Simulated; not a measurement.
# Mo2Al2B2, PBEsol: a self-consistent calculation at fixed positions

Program: an electronic-structure code (development build), plane waves with its own PAW datasets. The cell is strained, with displaced atoms. It was generated, and needn't be a real material.

## Input

Lengths are in Å, energies in eV and positions fractional. Keys for the starting density, mixing and convergence are left out.

```yaml
crystal:
  lattice:
    - [3.136842, -0.021996, 0.037376]
    - [1.616307, -7.066968, 0.030026]
    - [-0.036096, 0.00503, -3.056359]
  atoms:
    - { symbol: Mo, position: [0.093019, 0.821933, 0.726477] }
    - { symbol: Mo, position: [0.920358, 0.171878, 0.272715] }
    - { symbol: Al, position: [0.306642, 0.403619, 0.745506] }
    - { symbol: Al, position: [0.694764, 0.604916, 0.26065] }
    - { symbol: B, position: [0.45243, 0.076588, 0.756307] }
    - { symbol: B, position: [0.537747, 0.935504, 0.25818] }
kpoints:
  mp_grid: { grid: [6, 3, 6], shift: [0.5, 0.5, 0.0] }
magnetization:
  spin_polarized: false
scf:
  occupations: { method: fermi_dirac }
  lower_state_search: "off"
hamiltonian:
  pseudopotentials: { kind: paw }
  xc: pbesol
basis:
  ecutwfc: 420
```

## Result

- Free energy: -11152.0270 eV per cell, -1858.6712 eV per atom (its zero depends on the PAW datasets)
- Energy extrapolated to zero smearing: -11152.0053 eV per cell
- Valence electrons: 40
- k-points at the start of the run: 54
- Spin: not polarised

Electrons near each atom are the smooth valence density's integral over a sphere (radii in Å: Mo 1.40, Al 1.40, B 1.15). The spheres may overlap, only waves up to 11 Å⁻¹ are summed, and the values aren't ionic charges.

| Atom | Electrons |
|---|---|
| Mo 1 | 13.11 |
| Mo 2 | 13.16 |
| Al 3 | 2.56 |
| Al 4 | 2.63 |
| B 5 | 3.37 |
| B 6 | 3.38 |

Long-wave Fourier components of the smooth valence density, as the integral over the cell of the density times exp(-iG·r), in electrons:

| h k l | d, Å | Re | Im |
|---|---|---|---|
| 0 1 0 | 7.055 | 12.3 | 0.15 |
| 0 2 0 | 3.528 | -7.90 | -0.62 |
| 1 1 0 | 3.070 | 10.3 | -0.29 |
| 0 0 1 | 3.056 | -2.42 | -0.01 |
| 1 0 0 | 3.052 | 10.4 | -0.66 |
| 0 1 -1 | 2.807 | 10.2 | 0.19 |
| 0 1 1 | 2.801 | -12.1 | -0.43 |
| 1 2 0 | 2.626 | -2.57 | 0.06 |
| 1 -1 0 | 2.593 | -2.17 | -0.04 |
| 0 3 0 | 2.352 | -10.7 | -0.70 |
| 0 2 -1 | 2.313 | 8.51 | 0.40 |
| 0 2 1 | 2.306 | -6.63 | -0.49 |
| 1 1 -1 | 2.192 | 4.26 | -0.09 |
| 1 0 -1 | 2.184 | -6.70 | 0.26 |

This state isn't known to be the ground state.
